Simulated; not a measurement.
# Ag5S4PCl2, r2SCAN: a self-consistent calculation at fixed positions

Program: an electronic-structure code (development build), plane waves with its own PAW datasets. The cell is strained, with displaced atoms. It was generated, and needn't be a real material.

## Input

Lengths are in Å, energies in eV and positions fractional. Keys for the starting density, mixing and convergence are left out.

```yaml
crystal:
  lattice:
    - [-7.477377, 0.026732, -0.077993]
    - [0.066042, 0.037455, 6.380902]
    - [0.012954, 5.736403, 3.223655]
  atoms:
    - { symbol: Ag, position: [0.506605, 0.392724, 0.001548] }
    - { symbol: Ag, position: [0.777703, 0.713595, 0.35758] }
    - { symbol: Ag, position: [0.207466, 0.09711, 0.585435] }
    - { symbol: Ag, position: [0.214262, 0.710332, 0.361316] }
    - { symbol: Ag, position: [0.799433, 0.0836, 0.62045] }
    - { symbol: S, position: [0.007813, 0.429343, 0.676285] }
    - { symbol: S, position: [0.997037, 0.078894, 0.319169] }
    - { symbol: P, position: [0.997312, 0.446214, 0.982995] }
    - { symbol: S, position: [0.241565, 0.65939, 0.966416] }
    - { symbol: S, position: [0.762238, 0.641494, 0.987898] }
    - { symbol: Cl, position: [0.502738, 0.945087, 0.334873] }
    - { symbol: Cl, position: [0.508299, 0.291715, 0.632672] }
kpoints:
  mp_grid: { grid: [3, 3, 3], shift: [0.5, 0.5, 0.5] }
magnetization:
  spin_polarized: false
scf:
  occupations: { method: gaussian, width: 0.0442 }
  lower_state_search: "off"
hamiltonian:
  pseudopotentials: { kind: paw }
  xc: r2scan
basis:
  ecutwfc: 500
```

## Result

- Free energy: -44573.1148 eV per cell, -3714.4262 eV per atom (its zero depends on the PAW datasets)
- Energy extrapolated to zero smearing: -44573.1148 eV per cell
- Valence electrons: 138
- k-points at the start of the run: 14
- Spin: not polarised

Electrons near each atom are the smooth valence density's integral over a sphere (radii in Å: Ag 1.40, S 1.32, P 1.39, Cl 1.28). The spheres may overlap, only waves up to 11 Å⁻¹ are summed, and the values aren't ionic charges.

| Atom | Electrons |
|---|---|
| Ag 1 | 17.98 |
| Ag 2 | 17.93 |
| Ag 3 | 17.98 |
| Ag 4 | 17.95 |
| Ag 5 | 17.96 |
| S 6 | 5.47 |
| S 7 | 5.37 |
| P 8 | 4.85 |
| S 9 | 5.29 |
| S 10 | 5.37 |
| Cl 11 | 6.25 |
| Cl 12 | 6.21 |

Long-wave Fourier components of the smooth valence density, as its integral over the cell times exp(-iG·r), in electrons:

| h k l | d, Å | Re | Im |
|---|---|---|---|
| 1 0 0 | 7.476 | 2.04 | 1.02 |
| 0 0 1 | 5.717 | -29.1 | -4.98 |
| 0 1 1 | 5.599 | -0.48 | 2.93 |
| 0 1 0 | 5.543 | 2.13 | 2.65 |
| 1 0 1 | 4.558 | -22.0 | 4.66 |
| 1 0 -1 | 4.526 | -19.0 | 1.14 |
| 1 -1 -1 | 4.514 | 8.34 | -10.5 |
| 1 -1 0 | 4.500 | 12.0 | -9.86 |
| 1 1 1 | 4.450 | 7.83 | 13.7 |
| 1 1 0 | 4.407 | 11.0 | 10.1 |
| 2 0 0 | 3.738 | -24.9 | -2.11 |
| 0 1 2 | 3.289 | -55.5 | -32.3 |
| 0 1 -1 | 3.255 | -62.1 | -15.4 |
| 0 2 1 | 3.190 | 10.2 | 52.8 |

This state isn't known to be the ground state.
